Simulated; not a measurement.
# Se, r2SCAN: a self-consistent calculation at fixed positions

Program: an electronic-structure code (development build), plane waves with its own PAW datasets. The system is an isolated atom, molecule or cluster in a periodic box.

## Input

Lengths are in Å, energies in eV and positions fractional. Keys for the starting density, mixing and convergence are left out.

```yaml
crystal:
  lattice:
    - [9.792807, 0.0, 0.0]
    - [0.0, 11.890027, 0.0]
    - [0.0, 0.0, 11.207228]
  atoms:
    - { symbol: Se, position: [0.737136, 0.18753, 0.754316] }
kpoints:
  mp_grid: { grid: [1, 1, 1], shift: [0.0, 0.0, 0.0] }
magnetization:
  spin_polarized: false
scf:
  occupations: { method: fermi_dirac }
  lower_state_search: "off"
hamiltonian:
  pseudopotentials: { kind: paw }
  xc: r2scan
basis:
  ecutwfc: 500
```

## Result

- Free energy: -5474.6287 eV per cell, -5474.6287 eV per atom (its zero depends on the PAW datasets)
- Energy extrapolated to zero smearing: -5474.4378 eV per cell
- Valence electrons: 16
- k-points at the start of the run: 1
- Spin: not polarised

Electrons near each atom are the smooth valence density's integral over a sphere (radii in Å: Se 1.40). The spheres may overlap, only waves up to 11 Å⁻¹ are summed, and the values aren't ionic charges.

| Atom | Electrons |
|---|---|
| Se 1 | 14.46 |

Long-wave Fourier components of the smooth valence density, as its integral over the cell times exp(-iG·r), in electrons:

| h k l | d, Å | Re | Im |
|---|---|---|---|
| 0 1 0 | 11.890 | 5.93 | -14.3 |
| 0 0 1 | 11.207 | 0.42 | 15.4 |
| 1 0 0 | 9.793 | -1.23 | 15.2 |
| 0 1 1 | 8.155 | 14.0 | 5.36 |
| 0 1 -1 | 8.155 | -13.7 | -6.11 |
| 1 1 0 | 7.559 | 13.2 | 6.77 |
| 1 -1 0 | 7.559 | -14.1 | 4.55 |
| 1 0 1 | 7.374 | -14.8 | -0.79 |
| 1 0 -1 | 7.374 | 14.7 | 1.59 |
| 1 1 1 | 6.267 | -6.20 | 13.0 |
| 1 1 -1 | 6.267 | 6.89 | -12.6 |
| 1 -1 1 | 6.267 | -4.78 | -13.6 |
| 1 -1 -1 | 6.267 | 4.03 | 13.8 |
| 0 2 0 | 5.945 | -10.1 | -10.0 |

This state isn't known to be the ground state.
